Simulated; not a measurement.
# Co2CdB2, PBE: a self-consistent calculation at fixed positions

Program: an electronic-structure code (development build), plane waves with its own PAW datasets. The cell is a known structure type with other elements put in, then strained and with its atoms displaced. It was generated, and needn't be a real material.

## Input

Lengths are in Å, energies in eV and positions fractional. Keys for the starting density, mixing and convergence are left out.

```yaml
crystal:
  lattice:
    - [-0.002729, 3.556575, 0.161978]
    - [3.305778, -0.002729, -0.026999]
    - [1.687272, 1.562462, -4.600022]
  atoms:
    - { symbol: Co, position: [0.747395, 0.232486, 0.5264] }
    - { symbol: Co, position: [0.207564, 0.724237, 0.505425] }
    - { symbol: Cd, position: [0.041395, 0.033448, 0.983353] }
    - { symbol: B, position: [0.404913, 0.378091, 0.275992] }
    - { symbol: B, position: [0.631617, 0.61117, 0.740953] }
kpoints:
  mp_grid: { grid: [5, 6, 4], shift: [0.0, 0.0, 0.5] }
magnetization:
  spin_polarized: false
scf:
  occupations: { method: fermi_dirac, width: 0.0294 }
  lower_state_search: "off"
hamiltonian:
  pseudopotentials: { kind: paw }
  xc: pbe
basis:
  ecutwfc: 420
```

## Result

- Free energy: -18817.5173 eV per cell, -3763.5035 eV per atom (its zero depends on the PAW datasets)
- Energy extrapolated to zero smearing: -18817.5140 eV per cell
- Valence electrons: 60
- k-points at the start of the run: 60
- Spin: not polarised

Electrons near each atom are the smooth valence density's integral over a sphere (radii in Å: Co 1.39, Cd 1.40, B 1.15). The spheres may overlap, only waves up to 11 Å⁻¹ are summed, and the values aren't ionic charges.

| Atom | Electrons |
|---|---|
| Co 1 | 17.64 |
| Co 2 | 17.56 |
| Cd 3 | 18.81 |
| B 4 | 2.91 |
| B 5 | 3.04 |

Long-wave Fourier components of the smooth valence density, as its integral over the cell times exp(-iG·r), in electrons:

| h k l | d, Å | Re | Im |
|---|---|---|---|
| 0 0 1 | 4.652 | -13.5 | 4.73 |
| 1 0 0 | 3.418 | 14.9 | -2.98 |
| 1 0 1 | 3.217 | 7.25 | -2.11 |
| 0 1 1 | 3.130 | 14.5 | -1.36 |
| 0 1 0 | 3.099 | 10.7 | -3.02 |
| 1 0 -1 | 2.448 | 10.9 | -4.50 |
| 1 -1 0 | 2.418 | -9.04 | -0.95 |
| 1 1 1 | 2.417 | -9.05 | -8.15 |
| 0 0 2 | 2.326 | 30.0 | -1.81 |
| 0 1 2 | 2.280 | 8.69 | 0.09 |
| 0 1 -1 | 2.244 | 10.3 | -3.36 |
| 1 0 2 | 2.236 | 17.1 | -1.15 |
| 1 -1 -1 | 2.214 | 30.7 | 0.60 |
| 1 1 0 | 2.191 | 28.8 | 0.92 |

This state isn't known to be the ground state.
